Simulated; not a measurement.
# La2Cu2O3Se2, r2SCAN +U: a self-consistent calculation at fixed positions

Program: an electronic-structure code (development build), plane waves with its own PAW datasets. The cell is a known structure type with other elements put in, at an estimated volume. It was generated, and needn't be a real material.

## Input

Lengths are in Å, energies in eV and positions fractional. Keys for the starting density, mixing and convergence are left out.

```yaml
crystal:
  lattice:
    - [0.0, 4.09633262, 0.0]
    - [4.09633262, 0.0, 0.0]
    - [2.04816631, 2.04816631, -9.27288964]
  atoms:
    - { symbol: La, position: [0.68311, 0.68311, 0.63378] }
    - { symbol: La, position: [0.31689, 0.31689, 0.36622] }
    - { symbol: Cu, position: [0.0, 0.5, 0.0], spin: 1.0 }
    - { symbol: Cu, position: [0.5, 0.0, 0.0], spin: 1.0 }
    - { symbol: O, position: [0.25, 0.75, 0.5] }
    - { symbol: O, position: [0.75, 0.25, 0.5] }
    - { symbol: O, position: [0.5, 0.5, 0.0] }
    - { symbol: Se, position: [0.09517, 0.09517, 0.80966] }
    - { symbol: Se, position: [0.90483, 0.90483, 0.19034] }
kpoints:
  mp_grid: { grid: [5, 5, 2], shift: [0.0, 0.0, 0.0] }
magnetization:
  spin_polarized: true
scf:
  occupations: { method: fermi_dirac, width: 0.0184 }
  lower_state_search: "off"
hamiltonian:
  pseudopotentials: { kind: paw }
  xc: r2scan
  hubbard:
    projectors: all-electron-ortho-atomic
    sites: [{ species: Cu, l: d, u_eff: 2.59 }]
basis:
  ecutwfc: 500
```

## Result

- Free energy: -38463.2110 eV per cell, -4273.6901 eV per atom (its zero depends on the PAW datasets)
- Energy extrapolated to zero smearing: -38463.2071 eV per cell
- Valence electrons: 110
- k-points at the start of the run: 18
- Spin: collinear
- Total spin moment of the cell: about 2.0 μB

Electrons near each atom are the smooth valence density's integral over a sphere (radii in Å: La 1.40, Cu 1.40, O 0.95, Se 1.40). The spheres may overlap, only waves up to 11 Å⁻¹ are summed, and the values aren't ionic charges. The spin moments are the program's own, from other spheres that don't overlap.

| Atom | Electrons | Spin moment, μB |
|---|---|---|
| La 1 | 8.20 | 0.01 |
| La 2 | 8.20 | 0.01 |
| Cu 3 | 18.42 | 0.47 |
| Cu 4 | 18.42 | 0.47 |
| O 5 | 5.74 | 0.03 |
| O 6 | 5.74 | 0.03 |
| O 7 | 5.63 | 0.32 |
| Se 8 | 15.10 | 0.23 |
| Se 9 | 15.10 | 0.23 |

Long-wave Fourier components of the smooth valence density, as its integral over the cell times exp(-iG·r), in electrons:

| h k l | d, Å | Re | Im |
|---|---|---|---|
| 0 0 1 | 9.273 | 29.1 | 0.00 |
| 0 0 2 | 4.636 | 28.5 | 0.00 |
| 0 1 0 | 4.000 | 11.1 | 0.00 |
| 0 1 1 | 4.000 | 11.1 | 0.00 |
| 1 0 0 | 4.000 | 11.1 | 0.00 |
| 1 0 1 | 4.000 | 11.1 | 0.00 |
| 0 1 2 | 3.415 | -0.77 | 0.00 |
| 0 1 -1 | 3.415 | -0.77 | 0.00 |
| 1 0 2 | 3.415 | -0.77 | 0.00 |
| 1 0 -1 | 3.415 | -0.77 | 0.00 |
| 0 0 3 | 3.091 | 11.3 | 0.00 |
| 1 1 1 | 2.897 | -4.30 | 0.00 |
| 1 -1 0 | 2.897 | -4.29 | 0.00 |
| 1 1 0 | 2.765 | -12.1 | 0.00 |

This state isn't known to be the ground state.
